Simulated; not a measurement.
# Cl2F, r2SCAN: a self-consistent calculation at fixed positions

Program: an electronic-structure code (development build), plane waves with its own PAW datasets. The cell is a known structure type with other elements put in, at an estimated volume. It was generated, and needn't be a real material.

## Input

Lengths are in Å, energies in eV and positions fractional. Keys for the starting density, mixing and convergence are left out.

```yaml
crystal:
  lattice:
    - [0.0, 3.300442, 3.300442]
    - [3.300442, 0.0, 3.300442]
    - [3.300442, 3.300442, 0.0]
  atoms:
    - { symbol: Cl, position: [0.25, 0.25, 0.25] }
    - { symbol: Cl, position: [0.75, 0.75, 0.75] }
    - { symbol: F, position: [0.0, 0.0, 0.0] }
kpoints:
  mp_grid: { grid: [5, 5, 5], shift: [0.0, 0.0, 0.0] }
magnetization:
  spin_polarized: false
scf:
  occupations: { method: methfessel_paxton, width: 0.0347 }
  lower_state_search: "off"
hamiltonian:
  pseudopotentials: { kind: paw }
  xc: r2scan
basis:
  ecutwfc: 500
```

## Result

- Free energy: -2971.0916 eV per cell, -990.3639 eV per atom (its zero depends on the PAW datasets)
- Energy extrapolated to zero smearing: -2971.0914 eV per cell
- Valence electrons: 21
- k-points at the start of the run: 10
- Spin: not polarised

Electrons near each atom are the smooth valence density's integral over a sphere (radii in Å: Cl 1.28, F 0.96). The spheres may overlap, only waves up to 11 Å⁻¹ are summed, and the values aren't ionic charges.

| Atom | Electrons |
|---|---|
| Cl 1 | 5.72 |
| Cl 2 | 5.72 |
| F 3 | 6.45 |

Long-wave Fourier components of the smooth valence density, as its integral over the cell times exp(-iG·r), in electrons:

| h k l | d, Å | Re | Im |
|---|---|---|---|
| 0 0 1 | 3.811 | 6.02 | 0.00 |
| 0 1 0 | 3.811 | 6.02 | 0.00 |
| 1 0 0 | 3.811 | 6.02 | 0.00 |
| 1 1 1 | 3.811 | 6.02 | 0.00 |
| 0 1 1 | 3.300 | -1.85 | 0.00 |
| 1 0 1 | 3.300 | -1.85 | 0.00 |
| 1 1 0 | 3.300 | -1.85 | 0.00 |
| 0 1 -1 | 2.334 | 8.71 | 0.00 |
| 1 0 -1 | 2.334 | 8.71 | 0.00 |
| 1 1 2 | 2.334 | 8.71 | 0.00 |
| 1 2 1 | 2.334 | 8.71 | 0.00 |
| 1 -1 0 | 2.334 | 8.71 | 0.00 |
| 2 1 1 | 2.334 | 8.71 | 0.00 |
| 0 1 2 | 1.990 | 3.88 | 0.00 |

This state isn't known to be the ground state.
